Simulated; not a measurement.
# SmSe, a composed functional: a self-consistent calculation at fixed positions

Program: an electronic-structure code (development build), plane waves with its own PAW datasets. The cell is a known structure type with other elements put in, then strained and with its atoms displaced. It was generated, and needn't be a real material.

## Input

Lengths are in Å, energies in eV and positions fractional. Keys for the starting density, mixing and convergence are left out.

```yaml
crystal:
  lattice:
    - [-0.004379, 2.902608, 2.893568]
    - [2.898295, 0.01022, 2.878969]
    - [2.899415, 2.889129, 0.009099]
  atoms:
    - { symbol: Sm, position: [0.991911, 0.855584, 0.185929] }
    - { symbol: Se, position: [0.424635, 0.481115, 0.600921] }
kpoints:
  mp_grid: { grid: [5, 5, 5], shift: [0.0, 0.0, 0.5] }
magnetization:
  spin_polarized: false
scf:
  occupations: { method: fermi_dirac }
  lower_state_search: "off"
hamiltonian:
  pseudopotentials: { kind: paw }
  xc: { exchange: { rpw86: 0.83, pbe: 0.17 }, correlation: lyp }
basis:
  ecutwfc: 420
```

## Result

- Free energy: -13783.7455 eV per cell, -6891.8727 eV per atom (its zero depends on the PAW datasets)
- Energy extrapolated to zero smearing: -13783.5395 eV per cell
- Valence electrons: 32
- k-points at the start of the run: 63
- Spin: not polarised

Electrons near each atom are the smooth valence density's integral over a sphere (radii in Å: Sm 1.40, Se 1.40). The spheres may overlap, only waves up to 11 Å⁻¹ are summed, and the values aren't ionic charges.

| Atom | Electrons |
|---|---|
| Sm 1 | 13.94 |
| Se 2 | 15.40 |

Long-wave Fourier components of the smooth valence density, as the integral over the cell of the density times exp(-iG·r), in electrons:

| h k l | d, Å | Re | Im |
|---|---|---|---|
| 1 0 0 | 3.351 | -0.83 | -4.89 |
| 1 1 1 | 3.344 | -2.32 | -1.52 |
| 0 0 1 | 3.330 | -5.70 | -1.90 |
| 0 1 0 | 3.328 | -5.73 | 6.19 |
| 0 1 1 | 2.901 | 17.5 | -7.49 |
| 1 0 1 | 2.891 | 14.3 | -9.24 |
| 1 1 0 | 2.882 | 13.7 | 12.8 |
| 2 1 1 | 2.049 | 12.5 | 2.50 |
| 1 -1 0 | 2.049 | 11.0 | -1.23 |
| 1 1 2 | 2.046 | 7.22 | -10.2 |
| 1 0 -1 | 2.046 | 5.40 | 12.1 |
| 1 2 1 | 2.042 | 12.0 | 4.01 |
| 0 1 -1 | 2.033 | 3.25 | 10.0 |
| 1 -1 -1 | 1.750 | 0.06 | -4.43 |

A later search on this cell and these settings reached a state 25 meV per atom lower, so the state above isn't the ground state. Spin polarisation was switched off, and a magnetic state may lie much lower.
